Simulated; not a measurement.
# Ba2CuReO2, PBE0: a self-consistent calculation at fixed positions

Program: an electronic-structure code (development build), plane waves with its own PAW datasets. The cell is a known structure type with other elements put in, then strained and with its atoms displaced. It was generated, and needn't be a real material.

## Input

Lengths are in Å, energies in eV and positions fractional. Keys for the starting density, mixing and convergence are left out.

```yaml
crystal:
  lattice:
    - [4.057917, -0.08278, 0.056668]
    - [-2.100648, 3.641009, 0.018172]
    - [-1.923057, 1.364263, 9.194328]
  atoms:
    - { symbol: Ba, position: [0.749132, 0.251921, 0.236331], spin: 0.0 }
    - { symbol: Ba, position: [0.262293, 0.768522, 0.749247], spin: 0.0 }
    - { symbol: Cu, position: [0.493503, 0.511495, 0.502959], spin: 1.0 }
    - { symbol: Re, position: [0.015038, 0.005174, 0.001153], spin: 2.0 }
    - { symbol: O, position: [0.441464, 0.547627, 0.319589], spin: 0.0 }
    - { symbol: O, position: [0.554102, 0.435125, 0.679885], spin: 0.0 }
kpoints:
  mp_grid: { grid: [5, 5, 2], shift: [0, 0, 0] }
magnetization:
  spin_polarized: true
scf:
  occupations: { method: fermi_dirac }
hamiltonian:
  pseudopotentials: { kind: paw }
  xc: pbe0
basis:
  ecutwfc: 420
```

## Result

- Free energy: -30529.1678 eV per cell, -5088.1946 eV per atom (its zero depends on the PAW datasets)
- Energy extrapolated to zero smearing: -30529.1674 eV per cell
- Valence electrons: 66
- k-points at the start of the run: 26
- Spin: collinear
- Total spin moment of the cell: about 4.0 μB

Electrons near each atom are the smooth valence density's integral over a sphere (radii in Å: Ba 1.40, Cu 1.40, Re 1.40, O 0.95). The spheres may overlap, only waves up to 11 Å⁻¹ are summed, and the values aren't ionic charges. The spin moments are the program's own, from other spheres that don't overlap.

| Atom | Electrons | Spin moment, μB |
|---|---|---|
| Ba 1 | 7.48 | 0.03 |
| Ba 2 | 7.51 | 0.02 |
| Cu 3 | 20.19 | 0.01 |
| Re 4 | 13.27 | 3.41 |
| O 5 | 5.81 | 0.02 |
| O 6 | 5.89 | 0.02 |

Long-wave Fourier components of the smooth valence density, as its integral over the cell times exp(-iG·r), in electrons:

| h k l | d, Å | Re | Im |
|---|---|---|---|
| 0 0 1 | 9.202 | -8.72 | 0.26 |
| 0 0 2 | 4.601 | 8.96 | -1.90 |
| 1 -1 -1 | 3.560 | -15.4 | -2.16 |
| 0 1 0 | 3.554 | -14.8 | 0.31 |
| 0 1 1 | 3.503 | 23.2 | -1.22 |
| 1 -1 0 | 3.489 | 23.6 | 0.62 |
| 1 0 0 | 3.461 | -15.7 | -1.68 |
| 1 0 -1 | 3.337 | 23.0 | 0.85 |
| 1 -1 -2 | 3.173 | 31.2 | 1.36 |
| 0 1 -1 | 3.155 | 31.9 | -1.77 |
| 1 0 1 | 3.150 | 31.8 | -0.47 |
| 0 0 3 | 3.067 | 1.69 | 0.54 |
| 0 1 2 | 3.052 | -4.07 | 1.39 |
| 1 -1 1 | 3.030 | -4.02 | -2.06 |

This state isn't known to be the ground state.
